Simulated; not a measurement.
# Hf2Ge4MnBi2, r2SCAN: a self-consistent calculation at fixed positions

Program: an electronic-structure code (development build), plane waves with its own PAW datasets. The cell is a stack of two films. It was generated, and needn't be a real material.

## Input

Lengths are in Å, energies in eV and positions fractional. Keys for the starting density, mixing and convergence are left out.

```yaml
crystal:
  lattice:
    - [7.153842, -0.031377, -0.004575]
    - [0.873068, -3.347595, -0.030873]
    - [-0.004902, 0.068411, 7.605896]
  atoms:
    - { symbol: Hf, position: [0.773475, 0.345047, 0.147477] }
    - { symbol: Hf, position: [0.169034, 0.012304, 0.415311] }
    - { symbol: Ge, position: [0.459361, 0.890181, 0.122652] }
    - { symbol: Ge, position: [0.465434, 0.438764, 0.391986] }
    - { symbol: Ge, position: [0.124129, 0.607559, 0.121032] }
    - { symbol: Ge, position: [0.889131, 0.614018, 0.397068] }
    - { symbol: Mn, position: [0.640678, 0.958014, 0.627964] }
    - { symbol: Bi, position: [0.947995, 0.355651, 0.767017] }
    - { symbol: Bi, position: [0.450718, 0.621249, 0.866761] }
kpoints:
  mp_grid: { grid: [3, 5, 3], shift: [0.5, 0.0, 0.5] }
magnetization:
  spin_polarized: false
scf:
  occupations: { method: gaussian, width: 0.1372 }
  lower_state_search: "off"
hamiltonian:
  pseudopotentials: { kind: paw }
  xc: r2scan
basis:
  ecutwfc: 500
```

## Result

- Free energy: -77397.1026 eV per cell, -8599.6781 eV per atom (its zero depends on the PAW datasets)
- Energy extrapolated to zero smearing: -77397.0620 eV per cell
- Valence electrons: 153
- k-points at the start of the run: 23
- Spin: not polarised

Electrons near each atom are the smooth valence density's integral over a sphere (radii in Å: Hf 1.40, Ge 1.40, Mn 1.40, Bi 1.40). The spheres may overlap, only waves up to 11 Å⁻¹ are summed, and the values aren't ionic charges.

| Atom | Electrons |
|---|---|
| Hf 1 | 24.18 |
| Hf 2 | 24.17 |
| Ge 3 | 13.69 |
| Ge 4 | 13.19 |
| Ge 5 | 12.99 |
| Ge 6 | 13.53 |
| Mn 7 | 14.34 |
| Bi 8 | 12.89 |
| Bi 9 | 13.24 |

Long-wave Fourier components of the smooth valence density, as its integral over the cell times exp(-iG·r), in electrons:

| h k l | d, Å | Re | Im |
|---|---|---|---|
| 0 0 1 | 7.605 | -7.50 | -32.4 |
| 1 0 0 | 6.914 | 0.22 | 6.92 |
| 1 0 1 | 5.125 | -13.8 | 1.06 |
| 1 0 -1 | 5.107 | -2.70 | 15.7 |
| 0 0 2 | 3.803 | -0.92 | -2.17 |
| 2 0 0 | 3.457 | 4.94 | -1.51 |
| 1 1 0 | 3.368 | 8.34 | -27.5 |
| 0 1 0 | 3.343 | -10.5 | 1.17 |
| 1 0 2 | 3.337 | 25.2 | -8.66 |
| 1 0 -2 | 3.327 | -31.8 | -21.1 |
| 2 0 1 | 3.151 | 2.79 | 28.1 |
| 2 0 -1 | 3.143 | 1.95 | -3.28 |
| 1 1 -1 | 3.098 | 15.9 | 7.99 |
| 0 1 -1 | 3.081 | -17.8 | -7.04 |

This state isn't known to be the ground state.
